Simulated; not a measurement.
# O, PBE: a self-consistent calculation at fixed positions

Program: an electronic-structure code (development build), plane waves with its own PAW datasets. The system is an isolated atom, molecule or cluster in a periodic box.

## Input

Lengths are in Å, energies in eV and positions fractional. Keys for the starting density, mixing and convergence are left out.

```yaml
crystal:
  lattice:
    - [8.692844, 0.0, 0.0]
    - [0.0, 7.607666, 0.0]
    - [0.0, 0.0, 9.056223]
  atoms:
    - { symbol: O, position: [0.516109, 0.855607, 0.916036] }
kpoints:
  mp_grid: { grid: [1, 1, 1], shift: [0.0, 0.0, 0.0] }
magnetization:
  spin_polarized: false
scf:
  occupations: { method: fermi_dirac }
  lower_state_search: "off"
hamiltonian:
  pseudopotentials: { kind: paw }
  xc: pbe
basis:
  ecutwfc: 420
```

## Result

- Free energy: -560.3388 eV per cell, -560.3388 eV per atom (its zero depends on the PAW datasets)
- Energy extrapolated to zero smearing: -560.1479 eV per cell
- Valence electrons: 6
- k-points at the start of the run: 1
- Spin: not polarised

Electrons near each atom are the smooth valence density's integral over a sphere (radii in Å: O 0.95). The spheres may overlap, only waves up to 11 Å⁻¹ are summed, and the values aren't ionic charges.

| Atom | Electrons |
|---|---|
| O 1 | 5.00 |

Long-wave Fourier components of the smooth valence density, as its integral over the cell times exp(-iG·r), in electrons:

| h k l | d, Å | Re | Im |
|---|---|---|---|
| 0 0 1 | 9.056 | 4.97 | 2.89 |
| 1 0 0 | 8.693 | -5.69 | 0.58 |
| 0 1 0 | 7.608 | 3.48 | 4.45 |
| 1 0 1 | 6.271 | -4.99 | -2.27 |
| 1 0 -1 | 6.271 | -4.44 | 3.23 |
| 0 1 1 | 5.825 | 0.73 | 5.36 |
| 0 1 -1 | 5.825 | 5.03 | 2.01 |
| 1 1 0 | 5.725 | -3.73 | -3.89 |
| 1 -1 0 | 5.725 | -2.87 | 4.56 |
| 1 1 1 | 4.839 | -1.22 | -5.03 |
| 1 1 -1 | 4.839 | -4.98 | -1.42 |
| 1 -1 1 | 4.839 | -4.59 | 2.40 |
| 1 -1 -1 | 4.839 | -0.18 | 5.17 |
| 0 0 2 | 4.528 | 2.50 | 4.41 |

This state isn't known to be the ground state.
